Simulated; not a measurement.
# NaCoZr2F11, LDA: a self-consistent calculation at fixed positions

Program: an electronic-structure code (development build), plane waves with its own PAW datasets. The cell is strained, with displaced atoms. It was generated, and needn't be a real material.

## Input

Lengths are in Å, energies in eV and positions fractional. Keys for the starting density, mixing and convergence are left out.

```yaml
crystal:
  lattice:
    - [4.378687, 3.41389, -0.025866]
    - [4.365456, -3.396044, -0.083121]
    - [3.390677, -0.052452, -7.018315]
  atoms:
    - { symbol: Na, position: [0.983793, 0.018839, 0.006477] }
    - { symbol: Co, position: [0.987565, 0.992309, 0.504975] }
    - { symbol: Zr, position: [0.492779, 0.493166, 0.768053] }
    - { symbol: Zr, position: [0.532559, 0.477538, 0.224235] }
    - { symbol: F, position: [0.496858, 0.491861, 0.494069] }
    - { symbol: F, position: [0.301157, 0.658232, 0.018818] }
    - { symbol: F, position: [0.661108, 0.342785, 0.031274] }
    - { symbol: F, position: [0.23928, 0.239588, 0.333903] }
    - { symbol: F, position: [0.749298, 0.751504, 0.66108] }
    - { symbol: F, position: [0.244567, 0.258522, 0.896765] }
    - { symbol: F, position: [0.750754, 0.70537, 0.111778] }
    - { symbol: F, position: [0.22394, 0.75361, 0.716542] }
    - { symbol: F, position: [0.209543, 0.746888, 0.32048] }
    - { symbol: F, position: [0.743783, 0.194755, 0.31521] }
    - { symbol: F, position: [0.782649, 0.23993, 0.681377] }
kpoints:
  mp_grid: { grid: [4, 4, 3], shift: [0.5, 0.5, 0.0] }
magnetization:
  spin_polarized: false
scf:
  occupations: { method: cold, width: 0.1737 }
  lower_state_search: "off"
hamiltonian:
  pseudopotentials: { kind: paw }
  xc: lda
basis:
  ecutwfc: 420
```

## Result

- Free energy: -23428.0376 eV per cell, -1561.8692 eV per atom (its zero depends on the PAW datasets)
- Energy extrapolated to zero smearing: -23428.0708 eV per cell
- Valence electrons: 127
- k-points at the start of the run: 24
- Spin: not polarised

Electrons near each atom are the smooth valence density's integral over a sphere (radii in Å: Na 1.40, Co 1.39, Zr 1.40, F 0.96). The spheres may overlap, only waves up to 11 Å⁻¹ are summed, and the values aren't ionic charges.

| Atom | Electrons |
|---|---|
| Na 1 | 8.59 |
| Co 2 | 16.39 |
| Zr 3 | 10.82 |
| Zr 4 | 11.91 |
| F 5 | 6.75 |
| F 6 | 6.71 |
| F 7 | 6.88 |
| F 8 | 6.70 |
| F 9 | 6.73 |
| F 10 | 6.77 |
| F 11 | 6.85 |
| F 12 | 6.76 |
| F 13 | 6.67 |
| F 14 | 6.83 |
| F 15 | 6.72 |

Long-wave Fourier components of the smooth valence density, as its integral over the cell times exp(-iG·r), in electrons:

| h k l | d, Å | Re | Im |
|---|---|---|---|
| 0 0 1 | 6.975 | -4.47 | -2.23 |
| 1 0 0 | 5.165 | -2.34 | 2.49 |
| 0 1 0 | 5.109 | -7.51 | -1.87 |
| 0 1 1 | 4.891 | -17.3 | -0.30 |
| 1 0 1 | 4.856 | -9.41 | -0.57 |
| 1 1 1 | 4.337 | -9.87 | -4.23 |
| 1 1 0 | 3.913 | 53.3 | 5.25 |
| 1 0 -1 | 3.684 | -8.48 | -3.90 |
| 0 1 -1 | 3.629 | -7.27 | -1.48 |
| 1 1 2 | 3.489 | 6.52 | -3.00 |
| 0 0 2 | 3.487 | 4.49 | -3.51 |
| 1 -1 0 | 3.405 | 32.9 | -1.39 |
| 0 1 2 | 3.402 | 36.4 | 2.54 |
| 1 0 2 | 3.363 | 44.3 | 1.23 |

This state isn't known to be the ground state.
